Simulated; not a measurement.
# Pd2O6TbSb, a composed functional: a self-consistent calculation at fixed positions

Program: an electronic-structure code (development build), plane waves with its own PAW datasets. The cell is a known structure type with other elements put in, at an estimated volume. It was generated, and needn't be a real material.

## Input

Lengths are in Å, energies in eV and positions fractional. Keys for the starting density, mixing and convergence are left out.

```yaml
crystal:
  lattice:
    - [0.0, 3.837597, 3.837597]
    - [3.837597, 0.0, 3.837597]
    - [3.837597, 3.837597, 0.0]
  atoms:
    - { symbol: Pd, position: [0.25, 0.25, 0.25] }
    - { symbol: Pd, position: [0.75, 0.75, 0.75] }
    - { symbol: O, position: [0.765, 0.235, 0.235] }
    - { symbol: O, position: [0.235, 0.765, 0.235] }
    - { symbol: O, position: [0.235, 0.765, 0.765] }
    - { symbol: O, position: [0.765, 0.235, 0.765] }
    - { symbol: O, position: [0.235, 0.235, 0.765] }
    - { symbol: O, position: [0.765, 0.765, 0.235] }
    - { symbol: Tb, position: [0.5, 0.5, 0.5] }
    - { symbol: Sb, position: [0.0, 0.0, 0.0] }
kpoints:
  mp_grid: { grid: [4, 4, 4], shift: [0.0, 0.0, 0.0] }
magnetization:
  spin_polarized: false
scf:
  occupations: { method: fermi_dirac }
  lower_state_search: "off"
hamiltonian:
  pseudopotentials: { kind: paw }
  xc: { exchange: { pbe: 0.78, b88: 0.22 }, correlation: pbe }
basis:
  ecutwfc: 420
```

## Result

- Free energy: -33784.0147 eV per cell, -3378.4015 eV per atom (its zero depends on the PAW datasets)
- Energy extrapolated to zero smearing: -33783.5723 eV per cell
- Valence electrons: 106
- k-points at the start of the run: 8
- Spin: not polarised

Electrons near each atom are the smooth valence density's integral over a sphere (radii in Å: Pd 1.40, O 0.95, Tb 1.40, Sb 1.40). The spheres may overlap, only waves up to 11 Å⁻¹ are summed, and the values aren't ionic charges.

| Atom | Electrons |
|---|---|
| Pd 1 | 16.79 |
| Pd 2 | 16.79 |
| O 3 | 5.83 |
| O 4 | 5.83 |
| O 5 | 5.83 |
| O 6 | 5.83 |
| O 7 | 5.83 |
| O 8 | 5.83 |
| Tb 9 | 17.86 |
| Sb 10 | 16.00 |

Long-wave Fourier components of the smooth valence density, as its integral over the cell times exp(-iG·r), in electrons:

| h k l | d, Å | Re | Im |
|---|---|---|---|
| 1 1 1 | 4.431 | -0.50 | 0.00 |
| 0 0 1 | 4.431 | -0.50 | 0.00 |
| 0 1 0 | 4.431 | -0.50 | 0.00 |
| 1 0 0 | 4.431 | -0.50 | 0.00 |
| 0 1 1 | 3.838 | 7.10 | 0.00 |
| 1 0 1 | 3.838 | 7.10 | 0.00 |
| 1 1 0 | 3.838 | 7.10 | 0.00 |
| 0 1 -1 | 2.714 | 32.0 | 0.00 |
| 1 0 -1 | 2.714 | 32.0 | 0.00 |
| 1 1 2 | 2.714 | 32.0 | 0.00 |
| 1 2 1 | 2.714 | 32.0 | 0.00 |
| 1 -1 0 | 2.714 | 32.0 | 0.00 |
| 2 1 1 | 2.714 | 32.0 | 0.00 |
| 0 2 1 | 2.314 | -2.74 | 0.00 |

This state isn't known to be the ground state.
